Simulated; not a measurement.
# Hg3Er, a composed functional: a self-consistent calculation at fixed positions

Program: an electronic-structure code (development build), plane waves with its own PAW datasets. The cell is a known structure type with other elements put in, at an estimated volume. It was generated, and needn't be a real material.

## Input

Lengths are in Å, energies in eV and positions fractional. Keys for the starting density, mixing and convergence are left out.

```yaml
crystal:
  lattice:
    - [0.0, 3.7424, 3.7424]
    - [3.7424, 0.0, 3.7424]
    - [3.7424, 3.7424, 0.0]
  atoms:
    - { symbol: Hg, position: [0.25, 0.25, 0.25] }
    - { symbol: Hg, position: [0.75, 0.75, 0.75] }
    - { symbol: Er, position: [0.0, 0.0, 0.0] }
    - { symbol: Hg, position: [0.5, 0.5, 0.5] }
kpoints:
  mp_grid: { grid: [4, 4, 4], shift: [0.0, 0.0, 0.0] }
magnetization:
  spin_polarized: false
scf:
  occupations: { method: fermi_dirac }
  lower_state_search: standard
hamiltonian:
  pseudopotentials: { kind: paw }
  xc: { exchange: r2scan, correlation: pbe }
basis:
  ecutwfc: 500
```

## Result

- Free energy: -53573.8583 eV per cell, -13393.4646 eV per atom (its zero depends on the PAW datasets)
- Energy extrapolated to zero smearing: -53573.6411 eV per cell
- Valence electrons: 82
- k-points at the start of the run: 36 (the crystal's symmetry wasn't imposed)
- Spin: not polarised

Electrons near each atom are the smooth valence density's integral over a sphere (radii in Å: Hg 1.40, Er 1.40). The spheres may overlap, only waves up to 11 Å⁻¹ are summed, and the values aren't ionic charges.

| Atom | Electrons |
|---|---|
| Hg 1 | 18.59 |
| Hg 2 | 18.59 |
| Er 3 | 19.84 |
| Hg 4 | 18.51 |

Long-wave Fourier components of the smooth valence density, as the integral over the cell of the density times exp(-iG·r), in electrons:

| h k l | d, Å | Re | Im |
|---|---|---|---|
| 0 1 0 | 4.321 | 1.64 | 0.00 |
| 1 0 0 | 4.321 | 1.64 | 0.00 |
| 1 1 1 | 4.321 | 1.64 | 0.00 |
| 0 0 1 | 4.321 | 1.64 | 0.00 |
| 1 1 0 | 3.742 | 1.73 | 0.00 |
| 0 1 1 | 3.742 | 1.73 | 0.00 |
| 1 0 1 | 3.742 | 1.73 | 0.00 |
| 0 1 -1 | 2.646 | 46.7 | 0.00 |
| 1 0 -1 | 2.646 | 46.7 | 0.00 |
| 1 -1 0 | 2.646 | 46.7 | 0.00 |
| 1 1 2 | 2.646 | 46.7 | 0.00 |
| 1 2 1 | 2.646 | 46.7 | 0.00 |
| 2 1 1 | 2.646 | 46.7 | 0.00 |
| 0 2 1 | 2.257 | 2.48 | 0.00 |

This state isn't known to be the ground state. Spin polarisation was switched off, and a magnetic state may lie much lower.
